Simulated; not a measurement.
# PbCoTeO6, PBE +U: a self-consistent calculation at fixed positions

Program: an electronic-structure code (development build), plane waves with its own PAW datasets. The cell is a crystal's, with a point defect. It was generated, and needn't be a real material.

## Input

Lengths are in Å, energies in eV and positions fractional. Keys for the starting density, mixing and convergence are left out.

```yaml
crystal:
  lattice:
    - [-2.827903, 2.862083, 4.029666]
    - [2.868793, -2.831506, 4.03696]
    - [2.825832, 2.829435, -4.008038]
  atoms:
    - { symbol: Pb, position: [0.755134, 0.242355, 0.520106] }
    - { symbol: Co, position: [0.024291, 0.024756, 0.003236] }
    - { symbol: Te, position: [0.492838, 0.494643, 0.005188] }
    - { symbol: O, position: [0.261508, 0.273063, 0.534526] }
    - { symbol: O, position: [0.261057, 0.693277, 0.946959] }
    - { symbol: O, position: [0.77474, 0.762729, 0.475815] }
    - { symbol: O, position: [0.776048, 0.232132, 0.93886] }
    - { symbol: O, position: [0.244909, 0.270087, 0.999321] }
    - { symbol: O, position: [0.727423, 0.794908, 0.039957] }
  symmetry: { detect: false, time_reversal: true }
kpoints:
  mp_grid: { grid: [4, 4, 5], shift: [0.5, 0.0, 0.5] }
magnetization:
  spin_polarized: true
scf:
  occupations: { method: gaussian, width: 0.0418 }
  lower_state_search: "off"
hamiltonian:
  pseudopotentials: { kind: paw }
  xc: pbe
  hubbard:
    projectors: all-electron-ortho-atomic
    sites: [{ species: Co, l: d, u_eff: 3.18 }]
total_charge: 1
basis:
  ecutwfc: 420
```

## Result

- Free energy: -27411.4480 eV per cell, -3045.7164 eV per atom (its zero depends on the PAW datasets)
- Energy extrapolated to zero smearing: -27411.4467 eV per cell
- Valence electrons: 82
- k-points at the start of the run: 40
- Spin: collinear
- Total spin moment of the cell: about 6.0 μB

Electrons near each atom are the smooth valence density's integral over a sphere (radii in Å: Pb 1.40, Co 1.39, Te 1.40, O 0.95). The spheres may overlap, only waves up to 11 Å⁻¹ are summed, and the values aren't ionic charges. The spin moments are the program's own, from other spheres that don't overlap.

| Atom | Electrons | Spin moment, μB |
|---|---|---|
| Pb 1 | 11.72 | 0.03 |
| Co 2 | 16.40 | 2.79 |
| Te 3 | 15.33 | 0.00 |
| O 4 | 5.59 | 0.43 |
| O 5 | 5.72 | 0.35 |
| O 6 | 5.58 | 0.36 |
| O 7 | 5.53 | 0.45 |
| O 8 | 5.69 | 0.24 |
| O 9 | 5.43 | 0.70 |

Eigenvalues of the Hubbard occupation matrices (spin up; spin down):

- Co 2 3d: 0.98 0.99 1.00 1.00 1.00; 0.17 0.20 0.25 0.45 0.94

Long-wave Fourier components of the smooth valence density, as its integral over the cell times exp(-iG·r), in electrons:

| h k l | d, Å | Re | Im |
|---|---|---|---|
| 0 1 0 | 4.674 | 1.87 | -13.3 |
| 1 0 0 | 4.667 | 2.92 | 7.19 |
| 0 1 -1 | 4.634 | -3.16 | 7.58 |
| 1 0 -1 | 4.630 | -0.34 | -13.6 |
| 1 1 -1 | 4.033 | 24.3 | -8.40 |
| 1 -1 0 | 4.027 | 25.8 | 7.35 |
| 0 0 1 | 4.024 | 25.0 | 3.21 |
| 1 1 0 | 2.867 | 18.8 | 1.11 |
| 0 2 -1 | 2.852 | 19.0 | -1.24 |
| 1 -1 -1 | 2.847 | 20.5 | 9.68 |
| 2 0 -1 | 2.847 | 20.3 | -1.04 |
| 1 -1 1 | 2.846 | 19.0 | -0.10 |
| 1 1 -2 | 2.831 | 17.7 | -4.56 |
| 1 2 -1 | 2.441 | 0.27 | -0.23 |

This state isn't known to be the ground state.
